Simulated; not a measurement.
# Rb2CrCl3, a composed functional: a self-consistent calculation at fixed positions

Program: an electronic-structure code (development build), plane waves with its own PAW datasets. The cell is a crystal's, with a point defect. It was generated, and needn't be a real material.

## Input

Lengths are in Å, energies in eV and positions fractional. Keys for the starting density, mixing and convergence are left out.

```yaml
crystal:
  lattice:
    - [-0.068408, 5.185041, -0.017282]
    - [5.304628, -0.068408, -0.113489]
    - [2.792128, 2.584815, -8.058681]
  atoms:
    - { symbol: Rb, position: [0.37848, 0.351045, 0.284669] }
    - { symbol: Rb, position: [0.606774, 0.64197, 0.739659] }
    - { symbol: Cr, position: [0.971149, 0.015305, 0.990135], spin: 3.0 }
    - { symbol: Cl, position: [0.159427, 0.668032, 0.699357] }
    - { symbol: Cl, position: [0.350363, 0.837109, 0.307249] }
    - { symbol: Cl, position: [0.86926, 0.347745, 0.302365] }
kpoints:
  mp_grid: { grid: [2, 2, 1], shift: [0, 0, 0] }
magnetization:
  spin_polarized: true
scf:
  occupations: { method: fermi_dirac }
hamiltonian:
  pseudopotentials: { kind: paw }
  xc:
    exchange: pbe
    correlation: pbe
    exx: { coeff: 0.438, omega: 0.165 }
total_charge: -2
basis:
  ecutwfc: 420
```

## Result

The hybrid ran on the mesh above. Its free energy and density were then corrected to a 4×4×3 mesh, by adding the change that a PBE run showed between the two meshes.

- Free energy: -13157.8107 eV per cell, -2192.9685 eV per atom (its zero depends on the PAW datasets)
- Valence electrons: 55
- k-points at the start of the run: 4
- Spin: collinear
- Total spin moment of the cell: about 5.2 μB

Electrons near each atom are the smooth valence density's integral over a sphere (radii in Å: Rb 1.40, Cr 1.40, Cl 1.28). The spheres may overlap, only waves up to 11 Å⁻¹ are summed, and the values aren't ionic charges. The spin moments are the program's own, from other spheres that don't overlap.

| Atom | Electrons | Spin moment, μB |
|---|---|---|
| Rb 1 | 7.76 | 0.00 |
| Rb 2 | 7.66 | 0.00 |
| Cr 3 | 12.91 | 4.98 |
| Cl 4 | 6.42 | 0.03 |
| Cl 5 | 6.39 | 0.01 |
| Cl 6 | 6.40 | 0.01 |

Long-wave Fourier components of the smooth valence density, as its integral over the cell times exp(-iG·r), in electrons:

| h k l | d, Å | Re | Im |
|---|---|---|---|
| 0 0 1 | 7.988 | 4.59 | -5.09 |
| 0 1 1 | 5.096 | -0.65 | -3.97 |
| 0 1 0 | 4.966 | 1.05 | 3.75 |
| 1 0 1 | 4.941 | 7.57 | 7.29 |
| 1 0 0 | 4.920 | 5.48 | -3.54 |
| 0 0 2 | 3.994 | -11.4 | 6.64 |
| 0 1 2 | 3.840 | 24.1 | -2.66 |
| 1 -1 0 | 3.755 | 6.65 | 3.94 |
| 1 0 2 | 3.728 | 15.3 | 4.13 |
| 1 0 -1 | 3.700 | 14.2 | 1.71 |
| 0 1 -1 | 3.678 | 24.1 | -0.48 |
| 1 1 1 | 3.658 | 7.13 | 2.62 |
| 1 -1 -1 | 3.432 | 13.6 | -1.92 |
| 1 1 2 | 3.371 | 11.6 | 5.86 |

This state isn't known to be the ground state.
